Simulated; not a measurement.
# ISb2Se4Mn2, PBE: a self-consistent calculation at fixed positions

Program: an electronic-structure code (development build), plane waves with its own PAW datasets. The cell is a crystal's, with a point defect. It was generated, and needn't be a real material.

## Input

Lengths are in Å, energies in eV and positions fractional. Keys for the starting density, mixing and convergence are left out.

```yaml
crystal:
  lattice:
    - [-0.056104, 4.131289, 0.038469]
    - [6.547986, -2.15822, -0.194526]
    - [0.485195, -0.099408, -10.292054]
  atoms:
    - { symbol: I, position: [0.632505, 0.232289, 0.126145] }
    - { symbol: Sb, position: [0.383931, 0.594149, 0.336962] }
    - { symbol: Sb, position: [0.691709, 0.418959, 0.69227] }
    - { symbol: Se, position: [0.121985, 0.122998, 0.757045] }
    - { symbol: Se, position: [0.91144, 0.873384, 0.265624] }
    - { symbol: Se, position: [0.423192, 0.730313, 0.532071] }
    - { symbol: Se, position: [0.638289, 0.248191, 0.444655] }
    - { symbol: Mn, position: [0.984218, 0.065052, 0.476206] }
    - { symbol: Mn, position: [0.992104, 0.974989, 0.977342] }
kpoints:
  mp_grid: { grid: [5, 3, 2], shift: [0.5, 0.5, 0.5] }
magnetization:
  spin_polarized: false
scf:
  occupations: { method: fermi_dirac }
  lower_state_search: "off"
hamiltonian:
  pseudopotentials: { kind: paw }
  xc: pbe
basis:
  ecutwfc: 420
```

## Result

- Free energy: -50150.4022 eV per cell, -5572.2669 eV per atom (its zero depends on the PAW datasets)
- Energy extrapolated to zero smearing: -50150.0805 eV per cell
- Valence electrons: 141
- k-points at the start of the run: 15
- Spin: not polarised

Electrons near each atom are the smooth valence density's integral over a sphere (radii in Å: I 1.40, Sb 1.40, Se 1.40, Mn 1.40). The spheres may overlap, only waves up to 11 Å⁻¹ are summed, and the values aren't ionic charges.

| Atom | Electrons |
|---|---|
| I 1 | 15.02 |
| Sb 2 | 13.24 |
| Sb 3 | 12.87 |
| Se 4 | 14.96 |
| Se 5 | 15.01 |
| Se 6 | 15.16 |
| Se 7 | 15.09 |
| Mn 8 | 14.39 |
| Mn 9 | 13.88 |

Long-wave Fourier components of the smooth valence density, as its integral over the cell times exp(-iG·r), in electrons:

| h k l | d, Å | Re | Im |
|---|---|---|---|
| 0 0 1 | 10.274 | -31.4 | -12.6 |
| 0 1 0 | 6.503 | 24.5 | -17.2 |
| 0 1 1 | 5.687 | 25.0 | -8.80 |
| 0 1 -1 | 5.321 | -0.41 | -3.60 |
| 0 0 2 | 5.137 | 6.04 | 3.58 |
| 0 1 2 | 4.183 | 5.69 | 7.09 |
| 1 -1 0 | 3.966 | 24.0 | -1.98 |
| 1 0 0 | 3.906 | 4.22 | 15.3 |
| 0 1 -2 | 3.894 | 21.5 | -6.50 |
| 1 -1 -1 | 3.750 | 0.02 | -23.2 |
| 1 0 1 | 3.658 | 27.7 | 8.99 |
| 1 -1 1 | 3.652 | 12.3 | -10.7 |
| 1 0 -1 | 3.644 | 6.26 | -6.23 |
| 0 0 3 | 3.425 | -3.44 | -17.0 |

This state isn't known to be the ground state.
